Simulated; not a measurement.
# PtCoO2, PBE +U: a self-consistent calculation at fixed positions

Program: an electronic-structure code (development build), plane waves with its own PAW datasets. The cell is a known structure type with other elements put in, then strained and with its atoms displaced. It was generated, and needn't be a real material.

## Input

Lengths are in Å, energies in eV and positions fractional. Keys for the starting density, mixing and convergence are left out.

```yaml
crystal:
  lattice:
    - [1.425122, 2.459801, -0.00313]
    - [-1.436412, 2.466319, -0.002307]
    - [0.002039, -1.648615, 5.999066]
  atoms:
    - { symbol: Pt, position: [0.882916, 0.976309, 0.983475], spin: 0.0 }
    - { symbol: Co, position: [0.516476, 0.605149, 0.528706], spin: 3.0 }
    - { symbol: O, position: [0.027484, 0.118174, 0.336305], spin: 0.0 }
    - { symbol: O, position: [0.944507, 0.942136, 0.68276], spin: 0.0 }
kpoints:
  mp_grid: { grid: [7, 7, 3], shift: [0.0, 0.0, 0.5] }
magnetization:
  spin_polarized: true
scf:
  occupations: { method: cold, width: 0.021 }
hamiltonian:
  pseudopotentials: { kind: paw }
  xc: pbe
  hubbard:
    projectors: all-electron-ortho-atomic
    sites: [{ species: Co, l: d, u: 3.63, j: 0.82 }]
basis:
  ecutwfc: 420
```

## Result

- Free energy: -18779.3032 eV per cell, -4694.8258 eV per atom (its zero depends on the PAW datasets)
- Energy extrapolated to zero smearing: -18779.3031 eV per cell
- Valence electrons: 47
- k-points at the start of the run: 74
- Spin: collinear
- Total spin moment of the cell: about 0.2 μB

Electrons near each atom are the smooth valence density's integral over a sphere (radii in Å: Pt 1.40, Co 1.39, O 0.95). The spheres may overlap, only waves up to 11 Å⁻¹ are summed, and the values aren't ionic charges. The spin moments are the program's own, from other spheres that don't overlap.

| Atom | Electrons | Spin moment, μB |
|---|---|---|
| Pt 1 | 17.12 | 0.06 |
| Co 2 | 17.82 | 0.08 |
| O 3 | 5.68 | -0.03 |
| O 4 | 5.86 | 0.01 |

Eigenvalues of the Hubbard occupation matrices (spin up; spin down):

- Co 2 3d: 0.33 0.43 0.98 0.98 0.99; 0.29 0.37 0.98 0.99 0.99

Long-wave Fourier components of the smooth valence density, as its integral over the cell times exp(-iG·r), in electrons:

| h k l | d, Å | Re | Im |
|---|---|---|---|
| 0 0 1 | 5.997 | -4.81 | 4.65 |
| 0 0 2 | 2.999 | 17.3 | -1.50 |
| 0 1 0 | 2.456 | 6.03 | 6.92 |
| 1 0 0 | 2.446 | 2.51 | 7.55 |
| 1 1 -1 | 2.441 | -0.74 | 12.0 |
| 0 1 -1 | 2.390 | 18.5 | -4.76 |
| 1 0 -1 | 2.382 | 16.0 | 5.48 |
| 1 1 0 | 2.374 | 18.0 | -1.70 |
| 0 1 1 | 2.171 | 8.27 | -4.39 |
| 1 0 1 | 2.163 | 10.1 | 2.35 |
| 1 1 -2 | 2.162 | 8.56 | 0.44 |
| 0 1 -2 | 2.042 | -8.27 | 2.86 |
| 1 0 -2 | 2.038 | -8.17 | -0.08 |
| 1 1 1 | 2.030 | -7.93 | 14.3 |

This state isn't known to be the ground state.
